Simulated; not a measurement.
# Se6Nd2Ni2, PBE: a self-consistent calculation at fixed positions

Program: an electronic-structure code (development build), plane waves with its own PAW datasets. The cell is a known structure type with other elements put in, at an estimated volume. It was generated, and needn't be a real material.

## Input

Lengths are in Å, energies in eV and positions fractional. Keys for the starting density, mixing and convergence are left out.

```yaml
crystal:
  lattice:
    - [3.708432, 0.0, 0.0]
    - [1.8542165, -6.16301141, 0.0]
    - [0.0, 0.0, -9.07044065]
  atoms:
    - { symbol: Se, position: [0.9251, 0.1498, 0.75] }
    - { symbol: Se, position: [0.0749, 0.8502, 0.25] }
    - { symbol: Se, position: [0.6245, 0.751, 0.9431] }
    - { symbol: Se, position: [0.3755, 0.249, 0.4431] }
    - { symbol: Se, position: [0.3755, 0.249, 0.0569] }
    - { symbol: Se, position: [0.6245, 0.751, 0.5569] }
    - { symbol: Nd, position: [0.2558, 0.4884, 0.75], spin: 3.0 }
    - { symbol: Nd, position: [0.7442, 0.5116, 0.25], spin: 3.0 }
    - { symbol: Ni, position: [0.0, 0.0, 0.0], spin: 2.0 }
    - { symbol: Ni, position: [0.0, 0.0, 0.5], spin: 2.0 }
kpoints:
  mp_grid: { grid: [5, 3, 2], shift: [0.0, 0.0, 0.5] }
magnetization:
  spin_polarized: true
scf:
  occupations: { method: fermi_dirac, width: 0.078 }
hamiltonian:
  pseudopotentials: { kind: paw }
  xc: pbe
basis:
  ecutwfc: 420
```

## Result

- Free energy: -59164.7382 eV per cell, -5916.4738 eV per atom (its zero depends on the PAW datasets)
- Energy extrapolated to zero smearing: -59164.6481 eV per cell
- Valence electrons: 160
- k-points at the start of the run: 15 (the crystal's symmetry wasn't imposed)
- Spin: collinear
- Total spin moment of the cell: about 7.8 μB

Electrons near each atom are the smooth valence density's integral over a sphere (radii in Å: Se 1.40, Nd 1.40, Ni 1.38). The spheres may overlap, only waves up to 11 Å⁻¹ are summed, and the values aren't ionic charges. The spin moments are the program's own, from other spheres that don't overlap.

| Atom | Electrons | Spin moment, μB |
|---|---|---|
| Se 1 | 15.12 | -0.02 |
| Se 2 | 15.12 | -0.02 |
| Se 3 | 15.08 | 0.02 |
| Se 4 | 15.08 | 0.02 |
| Se 5 | 15.08 | 0.02 |
| Se 6 | 15.08 | 0.02 |
| Nd 7 | 11.63 | 3.10 |
| Nd 8 | 11.63 | 3.10 |
| Ni 9 | 17.69 | 0.57 |
| Ni 10 | 17.69 | 0.57 |

Long-wave Fourier components of the smooth valence density, as its integral over the cell times exp(-iG·r), in electrons:

| h k l | d, Å | Re | Im |
|---|---|---|---|
| 0 1 0 | 6.163 | 28.1 | 0.00 |
| 0 1 1 | 5.098 | 4.62 | 0.00 |
| 0 1 -1 | 5.098 | -4.62 | 0.00 |
| 0 0 2 | 4.535 | 25.6 | 0.00 |
| 0 1 2 | 3.653 | 31.4 | 0.00 |
| 0 1 -2 | 3.653 | 31.4 | 0.00 |
| 1 1 0 | 3.551 | 15.7 | 0.00 |
| 1 0 0 | 3.551 | 15.7 | 0.00 |
| 1 1 1 | 3.307 | 7.27 | 0.00 |
| 1 1 -1 | 3.307 | -7.27 | 0.00 |
| 1 0 1 | 3.307 | -7.27 | 0.00 |
| 1 0 -1 | 3.307 | 7.27 | 0.00 |
| 0 2 0 | 3.082 | -10.4 | 0.00 |
| 0 2 1 | 2.918 | 18.2 | 0.00 |

This state isn't known to be the ground state. An open f shell has many self-consistent states, and a run often ends in a higher one.
